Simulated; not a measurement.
# Pb2Cl2F2, PBE: a self-consistent calculation at fixed positions

Program: an electronic-structure code (development build), plane waves with its own PAW datasets. The cell is strained, with displaced atoms. It was generated, and needn't be a real material.

## Input

Lengths are in Å, energies in eV and positions fractional. Keys for the starting density, mixing and convergence are left out.

```yaml
crystal:
  lattice:
    - [3.968866, 0.036457, -0.02007]
    - [0.036457, 3.966682, -0.073282]
    - [-0.035381, -0.129184, 6.750451]
  atoms:
    - { symbol: Pb, position: [0.002325, 0.555586, 0.218876] }
    - { symbol: Pb, position: [0.573881, 0.971726, 0.828673] }
    - { symbol: Cl, position: [0.987798, 0.464525, 0.654496] }
    - { symbol: Cl, position: [0.472928, 0.943852, 0.372213] }
    - { symbol: F, position: [0.510008, 0.466173, 0.99347] }
    - { symbol: F, position: [0.064354, 0.025005, 0.982292] }
kpoints:
  mp_grid: { grid: [5, 5, 3], shift: [0.0, 0.5, 0.0] }
magnetization:
  spin_polarized: false
scf:
  occupations: { method: fermi_dirac }
  lower_state_search: "off"
hamiltonian:
  pseudopotentials: { kind: paw }
  xc: pbe
basis:
  ecutwfc: 420
```

## Result

- Free energy: -27591.9033 eV per cell, -4598.6505 eV per atom (its zero depends on the PAW datasets)
- Energy extrapolated to zero smearing: -27591.9033 eV per cell
- Valence electrons: 56
- k-points at the start of the run: 38
- Spin: not polarised

Electrons near each atom are the smooth valence density's integral over a sphere (radii in Å: Pb 1.40, Cl 1.28, F 0.96). The spheres may overlap, only waves up to 11 Å⁻¹ are summed, and the values aren't ionic charges.

| Atom | Electrons |
|---|---|
| Pb 1 | 11.86 |
| Pb 2 | 12.01 |
| Cl 3 | 6.27 |
| Cl 4 | 6.27 |
| F 5 | 6.75 |
| F 6 | 6.75 |

Long-wave Fourier components of the smooth valence density, as its integral over the cell times exp(-iG·r), in electrons:

| h k l | d, Å | Re | Im |
|---|---|---|---|
| 0 0 1 | 6.747 | 13.6 | 0.57 |
| 1 0 0 | 3.968 | 0.55 | 1.59 |
| 0 1 0 | 3.964 | 0.25 | 3.20 |
| 0 1 -1 | 3.475 | -1.44 | -10.7 |
| 1 0 -1 | 3.435 | 2.04 | 8.27 |
| 1 0 1 | 3.406 | -5.88 | -7.97 |
| 0 0 2 | 3.373 | -2.56 | 5.73 |
| 0 1 1 | 3.363 | 5.35 | 7.83 |
| 1 1 0 | 2.830 | -9.47 | -0.23 |
| 1 -1 0 | 2.780 | -8.10 | 0.19 |
| 1 1 -1 | 2.642 | 7.91 | 0.19 |
| 0 1 -2 | 2.618 | 4.34 | -17.8 |
| 1 -1 1 | 2.588 | 4.37 | 0.06 |
| 1 0 -2 | 2.583 | -2.75 | 8.64 |

This state isn't known to be the ground state.
